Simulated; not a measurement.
# O7SLiK2, a composed functional: a self-consistent calculation at fixed positions

Program: an electronic-structure code (development build), plane waves with its own PAW datasets. The system is an isolated atom, molecule or cluster in a periodic box.

## Input

Lengths are in Å, energies in eV and positions fractional. Keys for the starting density, mixing and convergence are left out.

```yaml
crystal:
  lattice:
    - [15.903622, 0.0, 0.0]
    - [0.0, 15.903622, 0.0]
    - [0.0, 0.0, 15.903622]
  atoms:
    - { symbol: O, position: [0.5, 0.5, 0.5] }
    - { symbol: O, position: [0.37071969, 0.41900282, 0.5] }
    - { symbol: O, position: [0.505505449, 0.347541357, 0.5] }
    - { symbol: S, position: [0.458725424, 0.422190796, 0.470954955] }
    - { symbol: O, position: [0.458725424, 0.422190796, 0.37813115] }
    - { symbol: O, position: [0.342622356, 0.629663198, 0.5] }
    - { symbol: Li, position: [0.458725424, 0.610253215, 0.532600464] }
    - { symbol: O, position: [0.458725424, 0.610253215, 0.651624979] }
    - { symbol: O, position: [0.533602782, 0.70112466, 0.5] }
    - { symbol: K, position: [0.621624805, 0.516222006, 0.357783209] }
    - { symbol: K, position: [0.621624805, 0.516222006, 0.631277038] }
kpoints:
  mp_grid: { grid: [1, 1, 1], shift: [0.0, 0.0, 0.0] }
magnetization:
  spin_polarized: true
scf:
  occupations: { method: cold, width: 0.0164 }
hamiltonian:
  pseudopotentials: { kind: paw }
  xc: { exchange: r2scan, correlation: pbe }
basis:
  ecutwfc: 500
```

## Result

- Free energy: -8163.9366 eV per cell, -742.1761 eV per atom (its zero depends on the PAW datasets)
- Energy extrapolated to zero smearing: -8163.9348 eV per cell
- Valence electrons: 69
- k-points at the start of the run: 1
- Spin: collinear
- Total spin moment of the cell: about 5.0 μB

Electrons near each atom are the smooth valence density's integral over a sphere (radii in Å: O 0.95, S 1.32, Li 1.40, K 1.40). The spheres may overlap, only waves up to 11 Å⁻¹ are summed, and the values aren't ionic charges. The spin moments are the program's own, from other spheres that don't overlap.

| Atom | Electrons | Spin moment, μB |
|---|---|---|
| O 1 | 6.02 | 0.00 |
| O 2 | 5.89 | 0.16 |
| O 3 | 5.91 | 0.12 |
| S 4 | 10.23 | -0.01 |
| O 5 | 5.93 | 0.12 |
| O 6 | 5.15 | 1.47 |
| Li 7 | 3.81 | -0.01 |
| O 8 | 5.29 | 1.10 |
| O 9 | 5.28 | 1.14 |
| K 10 | 7.77 | 0.00 |
| K 11 | 7.78 | 0.00 |

Long-wave Fourier components of the smooth valence density, as its integral over the cell times exp(-iG·r), in electrons:

| h k l | d, Å | Re | Im |
|---|---|---|---|
| 0 0 1 | 15.904 | -57.7 | -0.02 |
| 0 1 0 | 15.904 | -54.6 | 4.05 |
| 1 0 0 | 15.904 | -57.9 | -2.17 |
| 0 1 1 | 11.246 | 38.5 | -1.96 |
| 0 1 -1 | 11.246 | 50.6 | -3.28 |
| 1 0 1 | 11.246 | 49.0 | 4.66 |
| 1 0 -1 | 11.246 | 48.3 | 4.81 |
| 1 1 0 | 11.246 | 44.5 | -2.15 |
| 1 -1 0 | 11.246 | 45.9 | 2.66 |
| 1 1 1 | 9.182 | -31.0 | -0.79 |
| 1 1 -1 | 9.182 | -42.2 | -2.81 |
| 1 -1 1 | 9.182 | -43.5 | -6.30 |
| 1 -1 -1 | 9.182 | -31.7 | -2.11 |
| 0 0 2 | 7.952 | 32.8 | 0.94 |

This state isn't known to be the ground state.
